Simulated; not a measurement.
# Ru2Hf2, PBE: a self-consistent calculation at fixed positions

Program: an electronic-structure code (development build), plane waves with its own PAW datasets. The cell is a known structure type with other elements put in, at an estimated volume. It was generated, and needn't be a real material.

## Input

Lengths are in Å, energies in eV and positions fractional. Keys for the starting density, mixing and convergence are left out.

```yaml
crystal:
  lattice:
    - [3.50279508, 0.0, 0.0]
    - [1.75139754, -5.32547068, 0.0]
    - [0.0, 0.0, -4.39564374]
  atoms:
    - { symbol: Ru, position: [0.0817, 0.8366, 0.75] }
    - { symbol: Ru, position: [0.9183, 0.1634, 0.25] }
    - { symbol: Hf, position: [0.3609, 0.2782, 0.75] }
    - { symbol: Hf, position: [0.6391, 0.7218, 0.25] }
kpoints:
  mp_grid: { grid: [5, 4, 4], shift: [0.5, 0.0, 0.0] }
magnetization:
  spin_polarized: false
scf:
  occupations: { method: fermi_dirac }
  lower_state_search: "off"
hamiltonian:
  pseudopotentials: { kind: paw }
  xc: pbe
basis:
  ecutwfc: 420
```

## Result

- Free energy: -43201.0175 eV per cell, -10800.2544 eV per atom (its zero depends on the PAW datasets)
- Energy extrapolated to zero smearing: -43200.9536 eV per cell
- Valence electrons: 84
- k-points at the start of the run: 33
- Spin: not polarised

Electrons near each atom are the smooth valence density's integral over a sphere (radii in Å: Ru 1.40, Hf 1.40). The spheres may overlap, only waves up to 11 Å⁻¹ are summed, and the values aren't ionic charges.

| Atom | Electrons |
|---|---|
| Ru 1 | 15.13 |
| Ru 2 | 15.13 |
| Hf 3 | 23.83 |
| Hf 4 | 23.83 |

Long-wave Fourier components of the smooth valence density, as the integral over the cell of the density times exp(-iG·r), in electrons:

| h k l | d, Å | Re | Im |
|---|---|---|---|
| 0 1 0 | 5.325 | 6.08 | 0.00 |
| 0 1 1 | 3.390 | 18.4 | 0.00 |
| 0 1 -1 | 3.390 | -18.4 | 0.00 |
| 1 0 0 | 3.328 | -5.29 | 0.00 |
| 1 1 0 | 3.328 | -5.29 | 0.00 |
| 0 2 0 | 2.663 | -37.8 | 0.00 |
| 1 0 1 | 2.653 | 32.7 | 0.00 |
| 1 0 -1 | 2.653 | -32.7 | 0.00 |
| 1 1 1 | 2.653 | -32.7 | 0.00 |
| 1 1 -1 | 2.653 | 32.7 | 0.00 |
| 1 2 0 | 2.494 | 26.6 | 0.00 |
| 1 -1 0 | 2.494 | 26.6 | 0.00 |
| 0 2 1 | 2.277 | -21.9 | 0.00 |
| 0 2 -1 | 2.277 | 21.9 | 0.00 |

This state isn't known to be the ground state.
